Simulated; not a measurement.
# CoI2, r2SCAN with spin-orbit coupling: a self-consistent calculation at fixed positions

Program: an electronic-structure code (development build), plane waves with its own PAW datasets. The cell is strained, with displaced atoms. It was generated, and needn't be a real material.

## Input

Lengths are in Å, energies in eV and positions fractional. Keys for the starting density, mixing and convergence are left out.

```yaml
crystal:
  lattice:
    - [1.94488, 3.445952, -0.00486]
    - [-1.981633, 3.467171, 0.014042]
    - [-0.031742, 0.008902, 6.711114]
  atoms:
    - { symbol: Co, position: [0.026441, 0.042928, 0.000326], spin: 3, spin_axis: [0.45938, -0.8802, 0.11927] }
    - { symbol: I, position: [0.339303, 0.359328, 0.262304] }
    - { symbol: I, position: [0.607915, 0.72251, 0.73795] }
kpoints:
  mp_grid: { grid: [5, 5, 3], shift: [0.0, 0.0, 0.0] }
magnetization:
  noncollinear: true
  spin_orbit: true
scf:
  occupations: { method: fermi_dirac, width: 0.0362 }
hamiltonian:
  pseudopotentials: { kind: paw_fr }
  xc: r2scan
basis:
  ecutwfc: 500
```

## Result

- Free energy: -20162.6821 eV per cell, -6720.8940 eV per atom (its zero depends on the PAW datasets)
- Energy extrapolated to zero smearing: -20162.6821 eV per cell
- Valence electrons: 51
- k-points at the start of the run: 75
- Spin: spinor wavefunctions
- Total spin moment of the cell: about (1.4, -2.6, 0.4) μB

Electrons near each atom are the smooth valence density's integral over a sphere (radii in Å: Co 1.39, I 1.40). The spheres may overlap, only waves up to 11 Å⁻¹ are summed, and the values aren't ionic charges. The spin moments are the program's own, under a smooth weight round each atom that overlaps its neighbours', so an atom can show some of a neighbour's spin and they needn't add up to the total.

| Atom | Electrons | Spin moment (x, y, z), μB |
|---|---|---|
| Co 1 | 15.87 | 1.11, -2.13, 0.29 |
| I 2 | 15.10 | 0.05, -0.10, 0.01 |
| I 3 | 15.13 | 0.06, -0.10, 0.01 |

Long-wave Fourier components of the smooth valence density, as the integral over the cell of the density times exp(-iG·r), in electrons:

| h k l | d, Å | Re | Im |
|---|---|---|---|
| 0 0 1 | 6.711 | 13.4 | -0.03 |
| 1 1 0 | 3.456 | 2.97 | -4.78 |
| 0 1 0 | 3.430 | 3.68 | -1.13 |
| 1 0 0 | 3.398 | -1.67 | -4.65 |
| 0 0 2 | 3.355 | -8.82 | -0.02 |
| 1 1 1 | 3.076 | 30.8 | -7.14 |
| 1 1 -1 | 3.070 | -6.73 | -3.69 |
| 0 1 1 | 3.066 | -5.35 | 1.23 |
| 0 1 -1 | 3.042 | 30.6 | -8.17 |
| 1 0 -1 | 3.040 | 28.4 | 0.64 |
| 1 0 1 | 3.023 | -1.67 | -4.46 |
| 1 1 2 | 2.411 | 14.1 | -5.08 |
| 0 1 2 | 2.410 | 19.1 | -5.24 |
| 1 1 -2 | 2.405 | 18.6 | -5.40 |

This state isn't known to be the ground state.
